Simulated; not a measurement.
# NaCl, r2SCAN: a self-consistent calculation at fixed positions

Program: an electronic-structure code (development build), plane waves with its own PAW datasets. The cell matches entry 9006378 of the Crystallography Open Database, at 1.035 times its volume per atom.

## Input

Lengths are in Å, energies in eV and positions fractional. Keys for the starting density, mixing and convergence are left out.

```yaml
crystal:
  lattice:
    - [0.0, 2.87627916, 2.87627916]
    - [2.87627916, 0.0, 2.87627916]
    - [2.87627916, 2.87627916, 0.0]
  atoms:
    - { symbol: Na, position: [0.0, 0.0, 0.0] }
    - { symbol: Cl, position: [0.5, 0.5, 0.5] }
kpoints:
  mp_grid: { grid: [5, 5, 5], shift: [0.0, 0.0, 0.0] }
magnetization:
  spin_polarized: false
scf:
  occupations: { method: fermi_dirac }
  lower_state_search: "off"
hamiltonian:
  pseudopotentials: { kind: paw }
  xc: r2scan
basis:
  ecutwfc: 500
```

## Result

- Free energy: -2576.3069 eV per cell, -1288.1534 eV per atom (its zero depends on the PAW datasets)
- Energy extrapolated to zero smearing: -2576.3069 eV per cell
- Valence electrons: 16
- k-points at the start of the run: 10
- Spin: not polarised

Electrons near each atom are the smooth valence density's integral over a sphere (radii in Å: Na 1.40, Cl 1.28). The spheres may overlap, only waves up to 11 Å⁻¹ are summed, and the values aren't ionic charges.

| Atom | Electrons |
|---|---|
| Na 1 | 8.20 |
| Cl 2 | 6.24 |

Long-wave Fourier components of the smooth valence density, as its integral over the cell times exp(-iG·r), in electrons:

| h k l | d, Å | Re | Im |
|---|---|---|---|
| 0 0 1 | 3.321 | 2.84 | 0.00 |
| 0 1 0 | 3.321 | 2.84 | 0.00 |
| 1 0 0 | 3.321 | 2.84 | 0.00 |
| 1 1 1 | 3.321 | 2.84 | 0.00 |
| 0 1 1 | 2.876 | 9.87 | 0.00 |
| 1 0 1 | 2.876 | 9.87 | 0.00 |
| 1 1 0 | 2.876 | 9.87 | 0.00 |
| 1 2 1 | 2.034 | 6.84 | 0.00 |
| 2 1 1 | 2.034 | 6.84 | 0.00 |
| 0 1 -1 | 2.034 | 6.84 | 0.00 |
| 1 0 -1 | 2.034 | 6.84 | 0.00 |
| 1 1 2 | 2.034 | 6.84 | 0.00 |
| 1 -1 0 | 2.034 | 6.84 | 0.00 |
| 0 1 2 | 1.734 | 4.04 | 0.00 |

This state isn't known to be the ground state.
